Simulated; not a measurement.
# Cr8Sc4, a composed functional: a self-consistent calculation at fixed positions

Program: an electronic-structure code (development build), plane waves with its own PAW datasets. The cell is a known structure type with other elements put in, then strained and with its atoms displaced. It was generated, and needn't be a real material.

## Input

Lengths are in Å, energies in eV and positions fractional. Keys for the starting density, mixing and convergence are left out.

```yaml
crystal:
  lattice:
    - [2.696089, 4.629115, 0.003558]
    - [-2.6268, 4.589111, 0.039731]
    - [-0.058656, 0.040527, 8.647366]
  atoms:
    - { symbol: Cr, position: [0.816623, 0.833781, 0.235401] }
    - { symbol: Cr, position: [0.182358, 0.65335, 0.751454] }
    - { symbol: Cr, position: [0.347473, 0.844783, 0.242068] }
    - { symbol: Cr, position: [0.136353, 0.177637, 0.756328] }
    - { symbol: Cr, position: [0.858253, 0.30542, 0.237301] }
    - { symbol: Cr, position: [0.677718, 0.206281, 0.756543] }
    - { symbol: Sc, position: [0.314327, 0.331588, 0.055576] }
    - { symbol: Sc, position: [0.680213, 0.664198, 0.558924] }
    - { symbol: Sc, position: [0.295039, 0.342515, 0.43479] }
    - { symbol: Sc, position: [0.681933, 0.655934, 0.945637] }
    - { symbol: Cr, position: [0.990627, 0.020635, 0.988778] }
    - { symbol: Cr, position: [0.017732, 0.997766, 0.507631] }
kpoints:
  mp_grid: { grid: [4, 4, 2], shift: [0.0, 0.5, 0.0] }
magnetization:
  spin_polarized: false
scf:
  occupations: { method: gaussian, width: 0.0697 }
  lower_state_search: "off"
hamiltonian:
  pseudopotentials: { kind: paw }
  xc: { exchange: r2scan, correlation: pbesol }
basis:
  ecutwfc: 500
```

## Result

- Free energy: -35658.9256 eV per cell, -2971.5771 eV per atom (its zero depends on the PAW datasets)
- Energy extrapolated to zero smearing: -35658.9035 eV per cell
- Valence electrons: 156
- k-points at the start of the run: 16
- Spin: not polarised

Electrons near each atom are the smooth valence density's integral over a sphere (radii in Å: Cr 1.40, Sc 1.40). The spheres may overlap, only waves up to 11 Å⁻¹ are summed, and the values aren't ionic charges.

| Atom | Electrons |
|---|---|
| Cr 1 | 13.29 |
| Cr 2 | 13.32 |
| Cr 3 | 13.30 |
| Cr 4 | 13.47 |
| Cr 5 | 13.36 |
| Cr 6 | 13.43 |
| Sc 7 | 9.47 |
| Sc 8 | 9.41 |
| Sc 9 | 9.41 |
| Sc 10 | 9.49 |
| Cr 11 | 13.47 |
| Cr 12 | 13.26 |

Long-wave Fourier components of the smooth valence density, as its integral over the cell times exp(-iG·r), in electrons:

| h k l | d, Å | Re | Im |
|---|---|---|---|
| 0 0 1 | 8.646 | 4.46 | 1.22 |
| 1 0 0 | 4.639 | 23.3 | 0.08 |
| 1 1 0 | 4.609 | 17.0 | -7.49 |
| 0 1 0 | 4.579 | 15.5 | -4.90 |
| 0 0 2 | 4.323 | -21.2 | -2.12 |
| 1 0 -1 | 4.100 | -7.82 | 0.44 |
| 1 1 1 | 4.083 | -7.75 | 8.57 |
| 1 0 1 | 4.076 | 7.71 | 6.19 |
| 0 1 1 | 4.074 | 11.0 | -7.54 |
| 1 1 -1 | 4.051 | 9.06 | -8.58 |
| 0 1 -1 | 4.019 | -9.76 | 2.70 |
| 1 0 -2 | 3.174 | -1.49 | -1.25 |
| 0 1 2 | 3.170 | 3.78 | 1.37 |
| 1 1 2 | 3.168 | -4.53 | 1.59 |

This state isn't known to be the ground state.
